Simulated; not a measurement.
# P4K4Pd2, r2SCAN: a self-consistent calculation at fixed positions

Program: an electronic-structure code (development build), plane waves with its own PAW datasets. The cell is strained, with displaced atoms. It was generated, and needn't be a real material.

## Input

Lengths are in Å, energies in eV and positions fractional. Keys for the starting density, mixing and convergence are left out.

```yaml
crystal:
  lattice:
    - [6.20311, -0.000362, 0.00025]
    - [3.10195, -6.782545, -0.001224]
    - [-0.000232, -0.001146, -5.757493]
  atoms:
    - { symbol: P, position: [0.275895, 0.775061, 0.741982] }
    - { symbol: P, position: [0.728635, 0.217986, 0.259757] }
    - { symbol: P, position: [0.062388, 0.224216, 0.246444] }
    - { symbol: P, position: [0.94173, 0.776037, 0.74501] }
    - { symbol: K, position: [0.430343, 0.159347, 0.749372] }
    - { symbol: K, position: [0.58093, 0.843719, 0.248724] }
    - { symbol: Pd, position: [0.003991, 0.998005, 0.00714] }
    - { symbol: Pd, position: [0.005267, 0.000413, 0.498678] }
    - { symbol: K, position: [0.711856, 0.565338, 0.752488] }
    - { symbol: K, position: [0.284134, 0.424696, 0.246232] }
kpoints:
  mp_grid: { grid: [3, 3, 3], shift: [0.0, 0.5, 0.0] }
magnetization:
  spin_polarized: false
scf:
  occupations: { method: fermi_dirac, width: 0.0225 }
  lower_state_search: "off"
hamiltonian:
  pseudopotentials: { kind: paw }
  xc: r2scan
basis:
  ecutwfc: 500
```

## Result

- Free energy: -23179.8394 eV per cell, -2317.9839 eV per atom (its zero depends on the PAW datasets)
- Energy extrapolated to zero smearing: -23179.8394 eV per cell
- Valence electrons: 92
- k-points at the start of the run: 14
- Spin: not polarised

Electrons near each atom are the smooth valence density's integral over a sphere (radii in Å: P 1.39, K 1.40, Pd 1.40). The spheres may overlap, only waves up to 11 Å⁻¹ are summed, and the values aren't ionic charges.

| Atom | Electrons |
|---|---|
| P 1 | 5.06 |
| P 2 | 5.08 |
| P 3 | 5.05 |
| P 4 | 4.99 |
| K 5 | 7.85 |
| K 6 | 7.85 |
| Pd 7 | 17.67 |
| Pd 8 | 17.76 |
| K 9 | 8.08 |
| K 10 | 8.11 |

Long-wave Fourier components of the smooth valence density, as the integral over the cell of the density times exp(-iG·r), in electrons:

| h k l | d, Å | Re | Im |
|---|---|---|---|
| 0 1 0 | 6.782 | 30.3 | -0.33 |
| 0 0 1 | 5.758 | -0.16 | -0.85 |
| 1 1 0 | 5.641 | 21.5 | -0.26 |
| 1 0 0 | 5.641 | 21.4 | -0.58 |
| 0 1 1 | 4.390 | -7.54 | -1.07 |
| 0 1 -1 | 4.388 | 6.96 | 1.31 |
| 1 0 -1 | 4.030 | 3.01 | 1.16 |
| 1 1 1 | 4.030 | 1.96 | 0.33 |
| 1 1 -1 | 4.029 | -2.73 | 0.01 |
| 1 0 1 | 4.029 | -3.11 | -1.14 |
| 1 2 0 | 3.654 | 30.3 | 0.23 |
| 1 -1 0 | 3.654 | 30.1 | -0.84 |
| 0 2 0 | 3.391 | 19.5 | 0.60 |
| 2 1 0 | 3.102 | 39.9 | -1.45 |

This state isn't known to be the ground state.
